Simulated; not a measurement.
# AgSbLi2, PBE: a self-consistent calculation at fixed positions

Program: an electronic-structure code (development build), plane waves with its own PAW datasets. The cell is a slab in vacuum. It was generated, and needn't be a real material.

## Input

Lengths are in Å, energies in eV and positions fractional. Keys for the starting density, mixing and convergence are left out.

```yaml
crystal:
  lattice:
    - [4.620527, 0.0, 0.0]
    - [-0.009162, -4.568516, 0.0]
    - [0.0, 0.0, 18.99983498]
  atoms:
    - { symbol: Ag, position: [0.898605, 0.564323, 0.4631311] }
    - { symbol: Sb, position: [0.302622, 0.611202, 0.55262769] }
    - { symbol: Li, position: [0.398959, 0.161553, 0.44737231] }
    - { symbol: Li, position: [0.892943, 0.104253, 0.54803024] }
kpoints:
  mp_grid: { grid: [4, 4, 1], shift: [0.5, 0.0, 0.0] }
magnetization:
  spin_polarized: false
scf:
  occupations: { method: gaussian, width: 0.0211 }
  lower_state_search: "off"
hamiltonian:
  pseudopotentials: { kind: paw }
  xc: pbe
efield:
  axis: 3
  dipole_correction: true
  amplitude: -0.226
basis:
  ecutwfc: 420
```

## Result

- Free energy: -14484.1069 eV per cell, -3621.0267 eV per atom (its zero depends on the PAW datasets)
- Energy extrapolated to zero smearing: -14484.1064 eV per cell
- Valence electrons: 40
- k-points at the start of the run: 8
- Spin: not polarised

Electrons near each atom are the smooth valence density's integral over a sphere (radii in Å: Ag 1.40, Sb 1.40, Li 1.40). The spheres may overlap, only waves up to 11 Å⁻¹ are summed, and the values aren't ionic charges.

| Atom | Electrons |
|---|---|
| Ag 1 | 18.06 |
| Sb 2 | 13.07 |
| Li 3 | 2.42 |
| Li 4 | 2.51 |

Long-wave Fourier components of the smooth valence density, as its integral over the cell times exp(-iG·r), in electrons:

| h k l | d, Å | Re | Im |
|---|---|---|---|
| 0 0 1 | 19.000 | -37.9 | 0.48 |
| 0 0 2 | 9.500 | 31.9 | -0.50 |
| 0 0 3 | 6.333 | -23.5 | -0.14 |
| 0 0 4 | 4.750 | 14.1 | 1.37 |
| 1 0 0 | 4.620 | 8.88 | -1.69 |
| 0 1 0 | 4.569 | -20.5 | 10.5 |
| 1 0 1 | 4.490 | -3.80 | -1.79 |
| 1 0 -1 | 4.490 | -13.6 | 4.34 |
| 0 1 1 | 4.442 | 18.4 | -9.35 |
| 0 1 -1 | 4.442 | 20.7 | -10.5 |
| 1 0 2 | 4.155 | -0.89 | 5.57 |
| 1 0 -2 | 4.155 | 17.1 | -5.90 |
| 0 1 2 | 4.117 | -14.8 | 7.09 |
| 0 1 -2 | 4.117 | -18.9 | 9.69 |

This state isn't known to be the ground state.
